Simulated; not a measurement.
# Cd2As2Li2, RPBE: a self-consistent calculation at fixed positions

Program: an electronic-structure code (development build), plane waves with its own PAW datasets. The cell is a known structure type with other elements put in, at an estimated volume. It was generated, and needn't be a real material.

## Input

Lengths are in Å, energies in eV and positions fractional. Keys for the starting density, mixing and convergence are left out.

```yaml
crystal:
  lattice:
    - [4.578017, 0.0, 0.0]
    - [0.0, 4.578017, 0.0]
    - [0.0, 0.0, 6.598414]
  atoms:
    - { symbol: Cd, position: [0.0, 0.0, 0.0] }
    - { symbol: Cd, position: [0.5, 0.5, 0.0] }
    - { symbol: As, position: [0.0, 0.5, 0.7638] }
    - { symbol: As, position: [0.5, 0.0, 0.2362] }
    - { symbol: Li, position: [0.0, 0.0, 0.5] }
    - { symbol: Li, position: [0.5, 0.5, 0.5] }
kpoints:
  mp_grid: { grid: [4, 4, 3], shift: [0.0, 0.0, 0.5] }
magnetization:
  spin_polarized: false
scf:
  occupations: { method: methfessel_paxton, width: 0.0489 }
  lower_state_search: "off"
hamiltonian:
  pseudopotentials: { kind: paw }
  xc: rpbe
basis:
  ecutwfc: 420
```

## Result

- Free energy: -26662.5631 eV per cell, -4443.7605 eV per atom (its zero depends on the PAW datasets)
- Energy extrapolated to zero smearing: -26662.5631 eV per cell
- Valence electrons: 76
- k-points at the start of the run: 12
- Spin: not polarised

Electrons near each atom are the smooth valence density's integral over a sphere (radii in Å: Cd 1.40, As 1.40, Li 1.40). The spheres may overlap, only waves up to 11 Å⁻¹ are summed, and the values aren't ionic charges.

| Atom | Electrons |
|---|---|
| Cd 1 | 18.71 |
| Cd 2 | 18.71 |
| As 3 | 14.06 |
| As 4 | 14.06 |
| Li 5 | 2.46 |
| Li 6 | 2.46 |

Long-wave Fourier components of the smooth valence density, as the integral over the cell of the density times exp(-iG·r), in electrons:

| h k l | d, Å | Re | Im |
|---|---|---|---|
| 0 0 1 | 6.598 | 33.6 | 0.00 |
| 0 1 1 | 3.761 | 0.00 | -23.0 |
| 0 1 -1 | 3.761 | 0.00 | 23.0 |
| 1 0 1 | 3.761 | 0.00 | 23.0 |
| 1 0 -1 | 3.761 | 0.00 | -23.0 |
| 0 0 2 | 3.299 | 11.2 | 0.00 |
| 1 1 0 | 3.237 | 10.8 | 0.00 |
| 1 -1 0 | 3.237 | 10.8 | 0.00 |
| 1 1 1 | 2.906 | 21.1 | 0.00 |
| 1 1 -1 | 2.906 | 21.1 | 0.00 |
| 1 -1 1 | 2.906 | 21.1 | 0.00 |
| 1 -1 -1 | 2.906 | 21.1 | 0.00 |
| 0 1 2 | 2.677 | 0.00 | -3.16 |
| 0 1 -2 | 2.677 | 0.00 | 3.16 |

This state isn't known to be the ground state.
